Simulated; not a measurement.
# PCa3N, r2SCAN: a self-consistent calculation at fixed positions

Program: an electronic-structure code (development build), plane waves with its own PAW datasets. The cell is a crystal's, with a point defect. It was generated, and needn't be a real material.

## Input

Lengths are in Å, energies in eV and positions fractional. Keys for the starting density, mixing and convergence are left out.

```yaml
crystal:
  lattice:
    - [4.727242, -0.019877, 0.010764]
    - [-0.019877, 4.684313, -0.09233]
    - [0.010764, -0.09233, 4.878066]
  atoms:
    - { symbol: P, position: [0.0204, 0.498801, 0.49873] }
    - { symbol: Ca, position: [0.465098, 0.008329, 0.525829] }
    - { symbol: Ca, position: [0.518518, 0.545371, 0.983849] }
    - { symbol: "N", position: [0.509625, 0.491428, 0.452449] }
    - { symbol: Ca, position: [0.993045, 0.02569, 0.960258] }
kpoints:
  mp_grid: { grid: [4, 4, 4], shift: [0.0, 0.0, 0.5] }
magnetization:
  spin_polarized: false
scf:
  occupations: { method: fermi_dirac }
  lower_state_search: "off"
hamiltonian:
  pseudopotentials: { kind: paw }
  xc: r2scan
basis:
  ecutwfc: 500
```

## Result

- Free energy: -6609.9640 eV per cell, -1321.9928 eV per atom (its zero depends on the PAW datasets)
- Energy extrapolated to zero smearing: -6609.9487 eV per cell
- Valence electrons: 40
- k-points at the start of the run: 32
- Spin: not polarised

Electrons near each atom are the smooth valence density's integral over a sphere (radii in Å: P 1.39, Ca 1.40, N 1.02). The spheres may overlap, only waves up to 11 Å⁻¹ are summed, and the values aren't ionic charges.

| Atom | Electrons |
|---|---|
| P 1 | 4.22 |
| Ca 2 | 8.62 |
| Ca 3 | 8.58 |
| N 4 | 4.71 |
| Ca 5 | 8.45 |

Long-wave Fourier components of the smooth valence density, as its integral over the cell times exp(-iG·r), in electrons:

| h k l | d, Å | Re | Im |
|---|---|---|---|
| 0 0 1 | 4.875 | -0.35 | 2.53 |
| 1 0 0 | 4.727 | -8.65 | -0.63 |
| 0 1 0 | 4.682 | -0.11 | 0.22 |
| 0 1 -1 | 3.444 | -0.12 | -1.79 |
| 1 0 1 | 3.401 | 7.24 | 3.45 |
| 1 0 -1 | 3.387 | 6.92 | 1.28 |
| 1 -1 0 | 3.340 | 7.54 | 0.43 |
| 0 1 1 | 3.313 | -0.11 | 4.26 |
| 1 1 0 | 3.313 | 7.10 | -3.85 |
| 1 -1 1 | 2.796 | 13.2 | 3.48 |
| 1 1 -1 | 2.772 | 12.6 | -1.85 |
| 1 -1 -1 | 2.717 | 13.2 | 3.40 |
| 1 1 1 | 2.709 | 13.3 | -1.88 |
| 0 0 2 | 2.438 | 16.1 | 3.26 |

This state isn't known to be the ground state.
